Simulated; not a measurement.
# SnNiU, r2SCAN: a self-consistent calculation at fixed positions

Program: an electronic-structure code (development build), plane waves with its own PAW datasets. The cell matches entry 1538069 of the Crystallography Open Database, at 1.004 times its volume per atom.

## Input

Lengths are in Å, energies in eV and positions fractional. Keys for the starting density, mixing and convergence are left out.

```yaml
crystal:
  lattice:
    - [0.0, 3.20777217, 3.20777217]
    - [3.20777217, 0.0, 3.20777217]
    - [3.20777217, 3.20777217, 0.0]
  atoms:
    - { symbol: Sn, position: [0.5, 0.5, 0.5] }
    - { symbol: Ni, position: [0.0, 0.0, 0.0], spin: 2.0 }
    - { symbol: U, position: [0.25, 0.25, 0.25], spin: 2.0 }
kpoints:
  mp_grid: { grid: [5, 5, 5], shift: [0.0, 0.0, 0.0] }
magnetization:
  spin_polarized: true
scf:
  occupations: { method: fermi_dirac, width: 0.0294 }
hamiltonian:
  pseudopotentials: { kind: paw }
  xc: r2scan
basis:
  ecutwfc: 500
```

## Result

- Free energy: -25980.6034 eV per cell, -8660.2011 eV per atom (its zero depends on the PAW datasets)
- Energy extrapolated to zero smearing: -25980.6000 eV per cell
- Valence electrons: 46
- k-points at the start of the run: 63 (the crystal's symmetry wasn't imposed)
- Spin: collinear
- Total spin moment of the cell: about 2.2 μB

Electrons near each atom are the smooth valence density's integral over a sphere (radii in Å: Sn 1.40, Ni 1.38, U 1.40). The spheres may overlap, only waves up to 11 Å⁻¹ are summed, and the values aren't ionic charges. The spin moments are the program's own, from other spheres that don't overlap.

| Atom | Electrons | Spin moment, μB |
|---|---|---|
| Sn 1 | 12.70 | 0.06 |
| Ni 2 | 17.59 | -0.02 |
| U 3 | 11.15 | 1.87 |

Long-wave Fourier components of the smooth valence density, as the integral over the cell of the density times exp(-iG·r), in electrons:

| h k l | d, Å | Re | Im |
|---|---|---|---|
| 0 0 1 | 3.704 | 5.29 | -7.29 |
| 0 1 0 | 3.704 | 5.29 | -7.29 |
| 1 0 0 | 3.704 | 5.29 | -7.29 |
| 1 1 1 | 3.704 | 5.27 | 7.31 |
| 0 1 1 | 3.208 | 16.6 | 0.00 |
| 1 0 1 | 3.208 | 16.6 | 0.00 |
| 1 1 0 | 3.208 | 16.6 | 0.00 |
| 0 1 -1 | 2.268 | 20.7 | 0.00 |
| 1 0 -1 | 2.268 | 20.7 | 0.00 |
| 1 1 2 | 2.268 | 20.7 | -0.01 |
| 1 2 1 | 2.268 | 20.7 | -0.01 |
| 1 -1 0 | 2.268 | 20.7 | 0.00 |
| 2 1 1 | 2.268 | 20.7 | -0.01 |
| 0 1 2 | 1.934 | 5.25 | 1.68 |

This state isn't known to be the ground state. An open f shell has many self-consistent states, and a run often ends in a higher one.
